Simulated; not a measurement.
# Al2P2, BLYP: a self-consistent calculation at fixed positions

Program: an electronic-structure code (development build), plane waves with its own PAW datasets. The cell is strained, with displaced atoms. It was generated, and needn't be a real material.

## Input

Lengths are in Å, energies in eV and positions fractional. Keys for the starting density, mixing and convergence are left out.

```yaml
crystal:
  lattice:
    - [-2.678408, 0.018011, 2.813124]
    - [2.709628, 0.03499, 2.844344]
    - [0.016979, 5.366167, 0.053001]
  atoms:
    - { symbol: Al, position: [0.000877, 0.013338, 0.016237] }
    - { symbol: Al, position: [0.538468, 0.467179, 0.510446] }
    - { symbol: P, position: [0.009246, 0.530801, 0.238899] }
    - { symbol: P, position: [0.467996, 0.000752, 0.74942] }
kpoints:
  mp_grid: { grid: [5, 5, 4], shift: [0.5, 0.0, 0.5] }
magnetization:
  spin_polarized: false
scf:
  occupations: { method: fermi_dirac }
  lower_state_search: "off"
hamiltonian:
  pseudopotentials: { kind: paw }
  xc: blyp
basis:
  ecutwfc: 420
```

## Result

- Free energy: -2603.3939 eV per cell, -650.8485 eV per atom (its zero depends on the PAW datasets)
- Energy extrapolated to zero smearing: -2603.3939 eV per cell
- Valence electrons: 16
- k-points at the start of the run: 50
- Spin: not polarised

Electrons near each atom are the smooth valence density's integral over a sphere (radii in Å: Al 1.40, P 1.39). The spheres may overlap, only waves up to 11 Å⁻¹ are summed, and the values aren't ionic charges.

| Atom | Electrons |
|---|---|
| Al 1 | 2.40 |
| Al 2 | 2.29 |
| P 3 | 4.82 |
| P 4 | 4.80 |

Long-wave Fourier components of the smooth valence density, as its integral over the cell times exp(-iG·r), in electrons:

| h k l | d, Å | Re | Im |
|---|---|---|---|
| 0 0 1 | 5.365 | 0.25 | -0.04 |
| 0 1 0 | 3.923 | 0.07 | 0.23 |
| 1 0 0 | 3.880 | 0.08 | -0.49 |
| 0 1 1 | 3.194 | 1.55 | 4.31 |
| 1 0 1 | 3.157 | 1.65 | -4.41 |
| 0 1 -1 | 3.140 | 0.61 | -4.02 |
| 1 0 -1 | 3.131 | 1.03 | 4.09 |
| 1 1 0 | 2.828 | -2.46 | 0.05 |
| 1 -1 0 | 2.694 | -2.21 | -0.62 |
| 0 0 2 | 2.683 | -2.21 | -0.30 |
| 1 1 1 | 2.522 | 0.41 | -0.02 |
| 1 1 -1 | 2.482 | -0.50 | 0.02 |
| 1 -1 -1 | 2.413 | -0.13 | 0.02 |
| 1 -1 1 | 2.401 | 0.03 | 0.04 |

This state isn't known to be the ground state.
